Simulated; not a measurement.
# Cl6MgIr, PBEsol: a self-consistent calculation at fixed positions

Program: an electronic-structure code (development build), plane waves with its own PAW datasets. The cell is a known structure type with other elements put in, at an estimated volume. It was generated, and needn't be a real material.

## Input

Lengths are in Å, energies in eV and positions fractional. Keys for the starting density, mixing and convergence are left out.

```yaml
crystal:
  lattice:
    - [3.158038, 5.469874, 0.0]
    - [-3.158038, 5.469874, 0.0]
    - [0.0, -3.646583, 5.698838]
  atoms:
    - { symbol: Cl, position: [0.244, 0.624, 0.775] }
    - { symbol: Cl, position: [0.907, 0.244, 0.775] }
    - { symbol: Cl, position: [0.624, 0.907, 0.775] }
    - { symbol: Cl, position: [0.756, 0.376, 0.225] }
    - { symbol: Cl, position: [0.093, 0.756, 0.225] }
    - { symbol: Cl, position: [0.376, 0.093, 0.225] }
    - { symbol: Mg, position: [0.5, 0.5, 0.5] }
    - { symbol: Ir, position: [0.0, 0.0, 0.0] }
kpoints:
  mp_grid: { grid: [4, 4, 3], shift: [0.0, 0.0, 0.0] }
magnetization:
  spin_polarized: false
scf:
  occupations: { method: gaussian, width: 0.0278 }
  lower_state_search: "off"
hamiltonian:
  pseudopotentials: { kind: paw }
  xc: pbesol
basis:
  ecutwfc: 420
```

## Result

- Free energy: -20082.6556 eV per cell, -2510.3320 eV per atom (its zero depends on the PAW datasets)
- Energy extrapolated to zero smearing: -20082.6537 eV per cell
- Valence electrons: 69
- k-points at the start of the run: 26
- Spin: not polarised

Electrons near each atom are the smooth valence density's integral over a sphere (radii in Å: Cl 1.28, Mg 1.40, Ir 1.40). The spheres may overlap, only waves up to 11 Å⁻¹ are summed, and the values aren't ionic charges.

| Atom | Electrons |
|---|---|
| Cl 1 | 6.20 |
| Cl 2 | 6.20 |
| Cl 3 | 6.20 |
| Cl 4 | 6.20 |
| Cl 5 | 6.20 |
| Cl 6 | 6.20 |
| Mg 7 | 8.73 |
| Ir 8 | 16.00 |

Long-wave Fourier components of the smooth valence density, as its integral over the cell times exp(-iG·r), in electrons:

| h k l | d, Å | Re | Im |
|---|---|---|---|
| 0 0 1 | 5.699 | 11.1 | 0.00 |
| 1 0 0 | 5.210 | 7.19 | 0.00 |
| 0 1 0 | 5.210 | 7.20 | 0.00 |
| 1 1 -1 | 5.210 | 7.20 | 0.00 |
| 0 1 -1 | 4.607 | 24.0 | 0.00 |
| 1 0 -1 | 4.607 | 24.0 | 0.00 |
| 1 1 0 | 4.607 | 24.0 | 0.00 |
| 1 0 1 | 3.368 | 16.2 | 0.00 |
| 0 1 1 | 3.368 | 16.2 | 0.00 |
| 1 1 -2 | 3.368 | 16.2 | 0.00 |
| 1 -1 0 | 3.158 | 6.68 | 0.00 |
| 2 1 -1 | 3.158 | 6.67 | 0.00 |
| 1 2 -1 | 3.158 | 6.68 | 0.00 |
| 0 1 -2 | 2.899 | 2.07 | 0.00 |

This state isn't known to be the ground state.
